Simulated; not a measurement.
# Ba2Sb2Li2, r2SCAN: a self-consistent calculation at fixed positions

Program: an electronic-structure code (development build), plane waves with its own PAW datasets. The cell matches entry 2200086 of the Crystallography Open Database, at 1.024 times its volume per atom.

## Input

Lengths are in Å, energies in eV and positions fractional. Keys for the starting density, mixing and convergence are left out.

```yaml
crystal:
  lattice:
    - [4.937791, 0.0, 0.0]
    - [-2.468896, 4.276257, 0.0]
    - [0.0, 0.0, 9.086858]
  atoms:
    - { symbol: Ba, position: [0.0, 0.0, 0.0] }
    - { symbol: Ba, position: [0.0, 0.0, 0.5] }
    - { symbol: Sb, position: [0.6667, 0.3333, 0.25] }
    - { symbol: Sb, position: [0.3334, 0.6667, 0.75] }
    - { symbol: Li, position: [0.3333, 0.6667, 0.25] }
    - { symbol: Li, position: [0.6666, 0.3333, 0.75] }
kpoints:
  mp_grid: { grid: [4, 4, 2], shift: [0.0, 0.0, 0.5] }
magnetization:
  spin_polarized: false
scf:
  occupations: { method: fermi_dirac, width: 0.0436 }
  lower_state_search: "off"
hamiltonian:
  pseudopotentials: { kind: paw }
  xc: r2scan
basis:
  ecutwfc: 500
```

## Result

- Free energy: -25344.3244 eV per cell, -4224.0541 eV per atom (its zero depends on the PAW datasets)
- Energy extrapolated to zero smearing: -25344.3244 eV per cell
- Valence electrons: 56
- k-points at the start of the run: 7
- Spin: not polarised

Electrons near each atom are the smooth valence density's integral over a sphere (radii in Å: Ba 1.40, Sb 1.40, Li 1.40). The spheres may overlap, only waves up to 11 Å⁻¹ are summed, and the values aren't ionic charges.

| Atom | Electrons |
|---|---|
| Ba 1 | 7.34 |
| Ba 2 | 7.34 |
| Sb 3 | 13.21 |
| Sb 4 | 13.21 |
| Li 5 | 2.61 |
| Li 6 | 2.61 |

Long-wave Fourier components of the smooth valence density, as its integral over the cell times exp(-iG·r), in electrons:

| h k l | d, Å | Re | Im |
|---|---|---|---|
| 0 0 2 | 4.543 | -16.4 | 0.00 |
| 0 1 0 | 4.276 | -2.55 | 0.00 |
| 1 -1 0 | 4.276 | -2.56 | 0.00 |
| 1 0 0 | 4.276 | -2.56 | 0.00 |
| 0 1 1 | 3.869 | -15.1 | 0.00 |
| 0 1 -1 | 3.869 | 15.1 | 0.00 |
| 1 -1 1 | 3.869 | -15.1 | 0.01 |
| 1 -1 -1 | 3.869 | 15.1 | -0.01 |
| 1 0 1 | 3.869 | 15.1 | -0.01 |
| 1 0 -1 | 3.869 | -15.1 | 0.01 |
| 0 1 2 | 3.114 | 18.3 | 0.00 |
| 0 1 -2 | 3.114 | 18.3 | 0.00 |
| 1 -1 2 | 3.114 | 18.3 | 0.00 |
| 1 -1 -2 | 3.114 | 18.3 | 0.00 |

This state isn't known to be the ground state.
